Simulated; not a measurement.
# SbS4Cu3, r2SCAN: a self-consistent calculation at fixed positions

Program: an electronic-structure code (development build), plane waves with its own PAW datasets. The cell matches entry 1538022 of the Crystallography Open Database, at 1.042 times its volume per atom.

## Input

Lengths are in Å, energies in eV and positions fractional. Keys for the starting density, mixing and convergence are left out.

```yaml
crystal:
  lattice:
    - [-2.72710473, 2.72710473, 5.45420946]
    - [2.72710473, -2.72710473, 5.45420946]
    - [2.72710473, 2.72710473, -5.45420946]
  atoms:
    - { symbol: Sb, position: [0.0, 0.0, 0.0] }
    - { symbol: S, position: [0.375, 0.375, 0.5] }
    - { symbol: S, position: [0.625, 0.125, 0.0] }
    - { symbol: S, position: [0.875, 0.875, 0.5] }
    - { symbol: S, position: [0.125, 0.625, 0.0] }
    - { symbol: Cu, position: [0.75, 0.25, 0.5] }
    - { symbol: Cu, position: [0.25, 0.75, 0.5] }
    - { symbol: Cu, position: [0.5, 0.5, 0.0] }
kpoints:
  mp_grid: { grid: [4, 4, 5], shift: [0.5, 0.5, 0.5] }
magnetization:
  spin_polarized: false
scf:
  occupations: { method: fermi_dirac }
  lower_state_search: "off"
hamiltonian:
  pseudopotentials: { kind: paw }
  xc: r2scan
basis:
  ecutwfc: 500
```

## Result

- Free energy: -30018.3162 eV per cell, -3752.2895 eV per atom (its zero depends on the PAW datasets)
- Energy extrapolated to zero smearing: -30018.3108 eV per cell
- Valence electrons: 96
- k-points at the start of the run: 26
- Spin: not polarised

Electrons near each atom are the smooth valence density's integral over a sphere (radii in Å: Sb 1.40, S 1.32, Cu 1.40). The spheres may overlap, only waves up to 11 Å⁻¹ are summed, and the values aren't ionic charges.

| Atom | Electrons |
|---|---|
| Sb 1 | 13.33 |
| S 2 | 5.45 |
| S 3 | 5.45 |
| S 4 | 5.45 |
| S 5 | 5.45 |
| Cu 6 | 18.63 |
| Cu 7 | 18.63 |
| Cu 8 | 18.59 |

Long-wave Fourier components of the smooth valence density, as its integral over the cell times exp(-iG·r), in electrons:

| h k l | d, Å | Re | Im |
|---|---|---|---|
| 1 1 -1 | 5.454 | -5.09 | 0.00 |
| 0 1 0 | 4.878 | -5.27 | 0.00 |
| 0 1 -1 | 4.878 | -5.27 | 0.00 |
| 1 0 0 | 4.878 | -5.27 | 0.00 |
| 1 0 -1 | 4.878 | -5.27 | 0.00 |
| 0 0 1 | 3.857 | -5.71 | 0.00 |
| 1 -1 0 | 3.857 | -5.71 | 0.00 |
| 0 2 -1 | 3.149 | 53.7 | -11.3 |
| 1 1 0 | 3.149 | 53.7 | 11.3 |
| 1 1 -2 | 3.149 | 53.7 | 11.3 |
| 2 0 -1 | 3.149 | 53.7 | -11.3 |
| 1 2 -2 | 3.026 | -5.94 | 0.00 |
| 1 2 -1 | 3.026 | -5.94 | 0.00 |
| 2 1 -2 | 3.026 | -5.94 | 0.00 |

This state isn't known to be the ground state.
